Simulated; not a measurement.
# In2O4ClEu, PBE: a self-consistent calculation at fixed positions

Program: an electronic-structure code (development build), plane waves with its own PAW datasets. The cell is a known structure type with other elements put in, then strained and with its atoms displaced. It was generated, and needn't be a real material.

## Input

Lengths are in Å, energies in eV and positions fractional. Keys for the starting density, mixing and convergence are left out.

```yaml
crystal:
  lattice:
    - [3.861278, -0.018598, 0.058534]
    - [-0.018598, 3.700386, 0.027222]
    - [0.134736, 0.062662, 8.968518]
  atoms:
    - { symbol: In, position: [0.49439, 0.500326, 0.714977] }
    - { symbol: In, position: [0.51437, 0.488243, 0.285941] }
    - { symbol: O, position: [0.504612, 0.004533, 0.84491] }
    - { symbol: O, position: [0.006658, 0.510486, 0.843298] }
    - { symbol: O, position: [0.504405, 0.006584, 0.154988] }
    - { symbol: O, position: [0.004251, 0.506241, 0.159459] }
    - { symbol: Cl, position: [0.999855, 0.005072, 0.500253] }
    - { symbol: Eu, position: [0.002984, 0.002398, 0.999937] }
kpoints:
  mp_grid: { grid: [5, 5, 2], shift: [0.0, 0.0, 0.5] }
magnetization:
  spin_polarized: false
scf:
  occupations: { method: fermi_dirac }
  lower_state_search: "off"
hamiltonian:
  pseudopotentials: { kind: paw }
  xc: pbe
basis:
  ecutwfc: 420
```

## Result

- Free energy: -23308.5678 eV per cell, -2913.5710 eV per atom (its zero depends on the PAW datasets)
- Energy extrapolated to zero smearing: -23308.2395 eV per cell
- Valence electrons: 74
- k-points at the start of the run: 25
- Spin: not polarised

Electrons near each atom are the smooth valence density's integral over a sphere (radii in Å: In 1.40, O 0.95, Cl 1.28, Eu 1.40). The spheres may overlap, only waves up to 11 Å⁻¹ are summed, and the values aren't ionic charges.

| Atom | Electrons |
|---|---|
| In 1 | 11.36 |
| In 2 | 11.36 |
| O 3 | 5.64 |
| O 4 | 5.64 |
| O 5 | 5.64 |
| O 6 | 5.63 |
| Cl 7 | 6.11 |
| Eu 8 | 14.83 |

Long-wave Fourier components of the smooth valence density, as its integral over the cell times exp(-iG·r), in electrons:

| h k l | d, Å | Re | Im |
|---|---|---|---|
| 0 0 1 | 8.965 | 16.8 | -0.02 |
| 0 0 2 | 4.482 | -8.14 | 0.17 |
| 1 0 0 | 3.860 | -1.58 | 0.22 |
| 0 1 0 | 3.700 | -1.63 | -0.76 |
| 1 0 1 | 3.585 | 11.4 | -0.43 |
| 1 0 -1 | 3.507 | 9.13 | -0.26 |
| 0 1 1 | 3.438 | 9.65 | 0.22 |
| 0 1 -1 | 3.403 | 11.1 | 0.16 |
| 0 0 3 | 2.988 | -2.45 | 0.17 |
| 1 0 2 | 2.970 | 25.7 | -0.52 |
| 1 0 -2 | 2.882 | 25.6 | -0.50 |
| 0 1 2 | 2.874 | 25.9 | 0.01 |
| 0 1 -2 | 2.833 | 25.4 | 0.27 |
| 1 -1 0 | 2.685 | 8.32 | -1.00 |

This state isn't known to be the ground state.
